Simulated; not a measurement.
# Rh9Cr9As9, PBE: a self-consistent calculation at fixed positions

Program: an electronic-structure code (development build), plane waves with its own PAW datasets. The cell is a slab in vacuum. It was generated, and needn't be a real material.

## Input

Lengths are in Å, energies in eV and positions fractional. Keys for the starting density, mixing and convergence are left out.

```yaml
crystal:
  lattice:
    - [6.502845, 0.0, 0.0]
    - [3.331847, 6.765746, 0.0]
    - [0.0, 0.0, 25.71000452]
  atoms:
    - { symbol: Rh, position: [0.06365, 0.091048, 0.39055823] }
    - { symbol: Rh, position: [0.271807, 0.754911, 0.51515854] }
    - { symbol: Rh, position: [0.398819, 0.47428, 0.62610677] }
    - { symbol: Rh, position: [0.760734, 0.902223, 0.36006418] }
    - { symbol: Rh, position: [0.952824, 0.594097, 0.47766601] }
    - { symbol: Rh, position: [0.098884, 0.299438, 0.59136752] }
    - { symbol: Rh, position: [0.254687, 0.758692, 0.3306106] }
    - { symbol: Rh, position: [0.416722, 0.427023, 0.44570393] }
    - { symbol: Rh, position: [0.571503, 0.120792, 0.56589628] }
    - { symbol: Cr, position: [0.045677, 0.468943, 0.37107084] }
    - { symbol: Cr, position: [0.228738, 0.170006, 0.48582832] }
    - { symbol: Cr, position: [0.37222, 0.844895, 0.60519592] }
    - { symbol: Cr, position: [0.535884, 0.750551, 0.42332698] }
    - { symbol: Cr, position: [0.681872, 0.46261, 0.53242419] }
    - { symbol: Cr, position: [0.849047, 0.151428, 0.65114464] }
    - { symbol: Cr, position: [0.630418, 0.360527, 0.34831026] }
    - { symbol: Cr, position: [0.790492, 0.019608, 0.46217582] }
    - { symbol: Cr, position: [0.911093, 0.755453, 0.58050488] }
    - { symbol: As, position: [0.108901, 0.765615, 0.41496897] }
    - { symbol: As, position: [0.290145, 0.436792, 0.53400718] }
    - { symbol: As, position: [0.454051, 0.125516, 0.65226778] }
    - { symbol: As, position: [0.835038, 0.360164, 0.43642428] }
    - { symbol: As, position: [0.940564, 0.067044, 0.55966249] }
    - { symbol: As, position: [0.140537, 0.75861, 0.6693894] }
    - { symbol: As, position: [0.452427, 0.120629, 0.39762324] }
    - { symbol: As, position: [0.586241, 0.844471, 0.51476263] }
    - { symbol: As, position: [0.748832, 0.522398, 0.62923077] }
kpoints:
  mp_grid: { grid: [3, 3, 1], shift: [0.0, 0.0, 0.0] }
magnetization:
  spin_polarized: false
scf:
  occupations: { method: fermi_dirac, width: 0.011 }
  lower_state_search: "off"
hamiltonian:
  pseudopotentials: { kind: paw }
  xc: pbe
efield:
  axis: 3
  dipole_correction: true
basis:
  ecutwfc: 420
```

## Result

- Free energy: -131717.7883 eV per cell, -4878.4366 eV per atom (its zero depends on the PAW datasets)
- Energy extrapolated to zero smearing: -131717.7745 eV per cell
- Valence electrons: 414
- k-points at the start of the run: 5
- Spin: not polarised

Electrons near each atom are the smooth valence density's integral over a sphere (radii in Å: Rh 1.40, Cr 1.40, As 1.40). The spheres may overlap, only waves up to 11 Å⁻¹ are summed, and the values aren't ionic charges.

| Atom | Electrons |
|---|---|
| Rh 1 | 16.45 |
| Rh 2 | 16.47 |
| Rh 3 | 16.41 |
| Rh 4 | 16.34 |
| Rh 5 | 16.52 |
| Rh 6 | 16.45 |
| Rh 7 | 16.02 |
| Rh 8 | 16.44 |
| Rh 9 | 16.76 |
| Cr 10 | 12.96 |
| Cr 11 | 13.21 |
| Cr 12 | 13.22 |
| Cr 13 | 13.14 |
| Cr 14 | 13.27 |
| Cr 15 | 13.09 |
| Cr 16 | 12.83 |
| Cr 17 | 13.28 |
| Cr 18 | 13.21 |
| As 19 | 14.62 |
| As 20 | 14.80 |
| As 21 | 14.14 |
| As 22 | 14.63 |
| As 23 | 14.54 |
| As 24 | 14.06 |
| As 25 | 14.52 |
| As 26 | 14.59 |
| As 27 | 14.27 |

Long-wave Fourier components of the smooth valence density, as its integral over the cell times exp(-iG·r), in electrons:

| h k l | d, Å | Re | Im |
|---|---|---|---|
| 0 0 1 | 25.710 | -333 | 3.83 |
| 0 0 2 | 12.855 | 147 | -4.29 |
| 0 0 3 | 8.570 | 20.5 | 1.19 |
| 0 1 0 | 6.766 | -0.79 | 3.23 |
| 0 1 1 | 6.543 | 14.6 | -2.76 |
| 0 1 -1 | 6.543 | -8.11 | 2.83 |
| 0 0 4 | 6.428 | -83.7 | 2.16 |
| 0 1 2 | 5.987 | -21.3 | 1.92 |
| 0 1 -2 | 5.987 | 4.64 | -9.02 |
| 1 1 0 | 5.888 | 23.9 | 22.7 |
| 1 0 0 | 5.834 | -1.96 | -10.6 |
| 1 1 1 | 5.740 | -11.3 | -15.4 |
| 1 1 -1 | 5.740 | -8.22 | -14.9 |
| 1 0 1 | 5.689 | 5.12 | -1.40 |

This state isn't known to be the ground state.
